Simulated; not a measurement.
# Ir2Cr6, a composed functional: a self-consistent calculation at fixed positions

Program: an electronic-structure code (development build), plane waves with its own PAW datasets. The cell is strained, with displaced atoms. It was generated, and needn't be a real material.

## Input

Lengths are in Å, energies in eV and positions fractional. Keys for the starting density, mixing and convergence are left out.

```yaml
crystal:
  lattice:
    - [4.702629, -0.0556, -0.091779]
    - [-0.0556, 4.813895, 0.032684]
    - [-0.091779, 0.032684, 4.431749]
  atoms:
    - { symbol: Ir, position: [0.986853, 0.039243, 0.012579] }
    - { symbol: Ir, position: [0.502256, 0.51143, 0.501884] }
    - { symbol: Cr, position: [0.249688, 0.995298, 0.492164] }
    - { symbol: Cr, position: [0.518491, 0.743645, 0.008768] }
    - { symbol: Cr, position: [0.74898, 0.042099, 0.505536] }
    - { symbol: Cr, position: [0.504239, 0.262153, 0.975088] }
    - { symbol: Cr, position: [0.984438, 0.493485, 0.750975] }
    - { symbol: Cr, position: [0.992888, 0.517753, 0.244521] }
kpoints:
  mp_grid: { grid: [2, 2, 2], shift: [0, 0, 0] }
magnetization:
  spin_polarized: false
scf:
  occupations: { method: fermi_dirac }
hamiltonian:
  pseudopotentials: { kind: paw }
  xc:
    exchange: pbe
    correlation: pbe
    exx: [{ coeff: 0.331, omega: 0.9 }, { coeff: 0.032 }]
basis:
  ecutwfc: 420
```

## Result

The hybrid ran on the mesh above. Its free energy and density were then corrected to a 4×4×4 mesh, by adding the change that a PBE run showed between the two meshes.

- Free energy: -44129.1929 eV per cell, -5516.1491 eV per atom (its zero depends on the PAW datasets)
- Valence electrons: 118
- k-points at the start of the run: 8
- Spin: not polarised

Electrons near each atom are the smooth valence density's integral over a sphere (radii in Å: Ir 1.40, Cr 1.40). The spheres may overlap, only waves up to 11 Å⁻¹ are summed, and the values aren't ionic charges.

| Atom | Electrons |
|---|---|
| Ir 1 | 16.43 |
| Ir 2 | 16.44 |
| Cr 3 | 13.85 |
| Cr 4 | 13.88 |
| Cr 5 | 13.99 |
| Cr 6 | 14.00 |
| Cr 7 | 14.09 |
| Cr 8 | 14.03 |

Long-wave Fourier components of the smooth valence density, as its integral over the cell times exp(-iG·r), in electrons:

| h k l | d, Å | Re | Im |
|---|---|---|---|
| 0 1 0 | 4.813 | -2.08 | -4.25 |
| 1 0 0 | 4.699 | -0.08 | 4.66 |
| 0 0 1 | 4.429 | 0.30 | 0.12 |
| 1 -1 0 | 3.401 | 0.49 | 1.60 |
| 1 1 0 | 3.324 | 4.83 | -3.81 |
| 1 0 -1 | 3.289 | 3.54 | 4.21 |
| 0 1 1 | 3.281 | 3.58 | -2.20 |
| 0 1 -1 | 3.237 | -3.47 | 0.35 |
| 1 0 1 | 3.160 | 0.74 | 0.15 |
| 1 -1 -1 | 2.749 | 3.10 | 3.42 |
| 1 1 -1 | 2.683 | -1.85 | -0.22 |
| 1 -1 1 | 2.649 | 3.94 | 1.83 |
| 1 1 1 | 2.635 | -3.52 | -0.76 |
| 0 2 0 | 2.406 | 29.0 | -8.78 |

This state isn't known to be the ground state.
